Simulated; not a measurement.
# Ba2YCu3O7, RPBE: a self-consistent calculation at fixed positions

Program: an electronic-structure code (development build), plane waves with its own PAW datasets. The cell matches entry 1001453 of the Crystallography Open Database, at 0.989 times its volume per atom.

## Input

Lengths are in Å, energies in eV and positions fractional. Keys for the starting density, mixing and convergence are left out.

```yaml
crystal:
  lattice:
    - [3.7986296, 0.0, 0.0]
    - [0.0, 3.8666829, 0.0]
    - [0.0, 0.0, 11.58829132]
  atoms:
    - { symbol: Ba, position: [0.5, 0.5, 0.183] }
    - { symbol: Ba, position: [0.5, 0.5, 0.817] }
    - { symbol: "Y", position: [0.5, 0.5, 0.5] }
    - { symbol: Cu, position: [0.0, 0.0, 0.0] }
    - { symbol: Cu, position: [0.0, 0.0, 0.3543] }
    - { symbol: Cu, position: [0.0, 0.0, 0.6457] }
    - { symbol: O, position: [0.0, 0.0, 0.1592] }
    - { symbol: O, position: [0.0, 0.0, 0.8408] }
    - { symbol: O, position: [0.5, 0.0, 0.3764] }
    - { symbol: O, position: [0.5, 0.0, 0.6236] }
    - { symbol: O, position: [0.0, 0.5, 0.3773] }
    - { symbol: O, position: [0.0, 0.5, 0.6227] }
    - { symbol: O, position: [0.0, 0.5, 0.0] }
kpoints:
  mp_grid: { grid: [5, 5, 2], shift: [0.5, 0.5, 0.0] }
magnetization:
  spin_polarized: false
scf:
  occupations: { method: fermi_dirac }
  lower_state_search: "off"
hamiltonian:
  pseudopotentials: { kind: paw }
  xc: rpbe
basis:
  ecutwfc: 420
```

## Result

- Free energy: -39654.7049 eV per cell, -3050.3619 eV per atom (its zero depends on the PAW datasets)
- Energy extrapolated to zero smearing: -39654.6198 eV per cell
- Valence electrons: 130
- k-points at the start of the run: 18
- Spin: not polarised

Electrons near each atom are the smooth valence density's integral over a sphere (radii in Å: Ba 1.40, Y 1.40, Cu 1.40, O 0.95). The spheres may overlap, only waves up to 11 Å⁻¹ are summed, and the values aren't ionic charges.

| Atom | Electrons |
|---|---|
| Ba 1 | 7.40 |
| Ba 2 | 7.40 |
| Y 3 | 8.99 |
| Cu 4 | 19.44 |
| Cu 5 | 19.22 |
| Cu 6 | 19.22 |
| O 7 | 5.65 |
| O 8 | 5.65 |
| O 9 | 5.71 |
| O 10 | 5.71 |
| O 11 | 5.71 |
| O 12 | 5.71 |
| O 13 | 5.62 |

Long-wave Fourier components of the smooth valence density, as its integral over the cell times exp(-iG·r), in electrons:

| h k l | d, Å | Re | Im |
|---|---|---|---|
| 0 0 1 | 11.588 | -11.5 | 0.00 |
| 0 0 2 | 5.794 | 8.80 | 0.00 |
| 0 1 0 | 3.867 | 35.7 | 0.00 |
| 0 0 3 | 3.863 | 37.5 | 0.00 |
| 1 0 0 | 3.799 | 46.1 | 0.00 |
| 0 1 1 | 3.668 | -0.45 | 0.00 |
| 0 1 -1 | 3.668 | -0.45 | 0.00 |
| 1 0 1 | 3.610 | 9.56 | 0.00 |
| 1 0 -1 | 3.610 | 9.56 | 0.00 |
| 0 1 2 | 3.216 | -2.07 | 0.00 |
| 0 1 -2 | 3.216 | -2.07 | 0.00 |
| 1 0 2 | 3.177 | 7.53 | 0.00 |
| 1 0 -2 | 3.177 | 7.53 | 0.00 |
| 0 0 4 | 2.897 | -25.2 | 0.00 |

This state isn't known to be the ground state.
